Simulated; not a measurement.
# Ba2O9Nb5, r2SCAN: a self-consistent calculation at fixed positions

Program: an electronic-structure code (development build), plane waves with its own PAW datasets. The cell matches entry 1521264 of the Crystallography Open Database, at 0.966 times its volume per atom.

## Input

Lengths are in Å, energies in eV and positions fractional. Keys for the starting density, mixing and convergence are left out.

```yaml
crystal:
  lattice:
    - [4.12261028, 0.0, 0.0]
    - [0.0, 4.12261028, 0.0]
    - [0.0, 0.0, 12.08416045]
  atoms:
    - { symbol: Ba, position: [0.0, 0.0, 0.1681] }
    - { symbol: Ba, position: [0.0, 0.0, 0.8319] }
    - { symbol: O, position: [0.5, 0.5, 0.1622] }
    - { symbol: O, position: [0.5, 0.5, 0.8378] }
    - { symbol: O, position: [0.0, 0.0, 0.5] }
    - { symbol: Nb, position: [0.0, 0.5, 0.5] }
    - { symbol: Nb, position: [0.5, 0.0, 0.5] }
    - { symbol: O, position: [0.5, 0.0, 0.0] }
    - { symbol: O, position: [0.0, 0.5, 0.0] }
    - { symbol: Nb, position: [0.5, 0.5, 0.0] }
    - { symbol: O, position: [0.5, 0.0, 0.3353] }
    - { symbol: O, position: [0.0, 0.5, 0.3353] }
    - { symbol: O, position: [0.5, 0.0, 0.6647] }
    - { symbol: O, position: [0.0, 0.5, 0.6647] }
    - { symbol: Nb, position: [0.5, 0.5, 0.3375] }
    - { symbol: Nb, position: [0.5, 0.5, 0.6625] }
kpoints:
  mp_grid: { grid: [5, 5, 2], shift: [0.0, 0.0, 0.5] }
magnetization:
  spin_polarized: false
scf:
  occupations: { method: fermi_dirac }
  lower_state_search: "off"
hamiltonian:
  pseudopotentials: { kind: paw }
  xc: r2scan
basis:
  ecutwfc: 500
```

## Result

- Free energy: -39885.3071 eV per cell, -2492.8317 eV per atom (its zero depends on the PAW datasets)
- Energy extrapolated to zero smearing: -39885.2606 eV per cell
- Valence electrons: 139
- k-points at the start of the run: 6
- Spin: not polarised

Electrons near each atom are the smooth valence density's integral over a sphere (radii in Å: Ba 1.40, O 0.95, Nb 1.40). The spheres may overlap, only waves up to 11 Å⁻¹ are summed, and the values aren't ionic charges.

| Atom | Electrons |
|---|---|
| Ba 1 | 7.39 |
| Ba 2 | 7.39 |
| O 3 | 5.78 |
| O 4 | 5.78 |
| O 5 | 5.91 |
| Nb 6 | 12.11 |
| Nb 7 | 12.11 |
| O 8 | 5.77 |
| O 9 | 5.77 |
| Nb 10 | 11.92 |
| O 11 | 5.86 |
| O 12 | 5.86 |
| O 13 | 5.86 |
| O 14 | 5.86 |
| Nb 15 | 11.86 |
| Nb 16 | 11.86 |

Long-wave Fourier components of the smooth valence density, as its integral over the cell times exp(-iG·r), in electrons:

| h k l | d, Å | Re | Im |
|---|---|---|---|
| 0 0 1 | 12.084 | -16.3 | 0.00 |
| 0 0 2 | 6.042 | 16.2 | 0.00 |
| 0 1 0 | 4.123 | -21.4 | 0.00 |
| 1 0 0 | 4.123 | -21.4 | 0.00 |
| 0 0 3 | 4.028 | 13.1 | 0.00 |
| 0 1 1 | 3.902 | -4.58 | 0.00 |
| 0 1 -1 | 3.902 | -4.58 | 0.00 |
| 1 0 1 | 3.902 | -4.58 | 0.00 |
| 1 0 -1 | 3.902 | -4.58 | 0.00 |
| 0 1 2 | 3.405 | 3.82 | 0.00 |
| 0 1 -2 | 3.405 | 3.82 | 0.00 |
| 1 0 2 | 3.405 | 3.82 | 0.00 |
| 1 0 -2 | 3.405 | 3.82 | 0.00 |
| 0 0 4 | 3.021 | 7.85 | 0.00 |

This state isn't known to be the ground state.
